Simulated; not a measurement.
# Ba2YO6Ge, PBE: a self-consistent calculation at fixed positions

Program: an electronic-structure code (development build), plane waves with its own PAW datasets. The cell is a known structure type with other elements put in, at an estimated volume. It was generated, and needn't be a real material.

## Input

Lengths are in Å, energies in eV and positions fractional. Keys for the starting density, mixing and convergence are left out.

```yaml
crystal:
  lattice:
    - [0.0, 4.213942, 4.213942]
    - [4.213942, 0.0, 4.213942]
    - [4.213942, 4.213942, 0.0]
  atoms:
    - { symbol: Ba, position: [0.25, 0.25, 0.25] }
    - { symbol: Ba, position: [0.75, 0.75, 0.75] }
    - { symbol: "Y", position: [0.5, 0.5, 0.5] }
    - { symbol: O, position: [0.75, 0.25, 0.25] }
    - { symbol: O, position: [0.25, 0.75, 0.25] }
    - { symbol: O, position: [0.25, 0.75, 0.75] }
    - { symbol: O, position: [0.75, 0.25, 0.75] }
    - { symbol: O, position: [0.25, 0.25, 0.75] }
    - { symbol: O, position: [0.75, 0.75, 0.25] }
    - { symbol: Ge, position: [0.0, 0.0, 0.0] }
kpoints:
  mp_grid: { grid: [4, 4, 4], shift: [0.0, 0.0, 0.0] }
magnetization:
  spin_polarized: false
scf:
  occupations: { method: cold, width: 0.0169 }
  lower_state_search: "off"
hamiltonian:
  pseudopotentials: { kind: paw }
  xc: pbe
basis:
  ecutwfc: 420
```

## Result

- Free energy: -23455.8867 eV per cell, -2345.5887 eV per atom (its zero depends on the PAW datasets)
- Energy extrapolated to zero smearing: -23455.8860 eV per cell
- Valence electrons: 81
- k-points at the start of the run: 8
- Spin: not polarised

Electrons near each atom are the smooth valence density's integral over a sphere (radii in Å: Ba 1.40, Y 1.40, O 0.95, Ge 1.40). The spheres may overlap, only waves up to 11 Å⁻¹ are summed, and the values aren't ionic charges.

| Atom | Electrons |
|---|---|
| Ba 1 | 7.38 |
| Ba 2 | 7.38 |
| Y 3 | 9.69 |
| O 4 | 5.61 |
| O 5 | 5.61 |
| O 6 | 5.61 |
| O 7 | 5.61 |
| O 8 | 5.61 |
| O 9 | 5.61 |
| Ge 10 | 13.00 |

Long-wave Fourier components of the smooth valence density, as its integral over the cell times exp(-iG·r), in electrons:

| h k l | d, Å | Re | Im |
|---|---|---|---|
| 0 0 1 | 4.866 | 3.68 | 0.00 |
| 0 1 0 | 4.866 | 3.68 | 0.00 |
| 1 0 0 | 4.866 | 3.68 | 0.00 |
| 1 1 1 | 4.866 | 3.68 | 0.00 |
| 0 1 1 | 4.214 | 17.8 | 0.00 |
| 1 0 1 | 4.214 | 17.8 | 0.00 |
| 1 1 0 | 4.214 | 17.8 | 0.00 |
| 0 1 -1 | 2.980 | 12.5 | 0.00 |
| 1 0 -1 | 2.980 | 12.5 | 0.00 |
| 1 1 2 | 2.980 | 12.5 | 0.00 |
| 1 2 1 | 2.980 | 12.5 | 0.00 |
| 1 -1 0 | 2.980 | 12.5 | 0.00 |
| 2 1 1 | 2.980 | 12.5 | 0.00 |
| 0 1 2 | 2.541 | 4.29 | 0.00 |

This state isn't known to be the ground state.
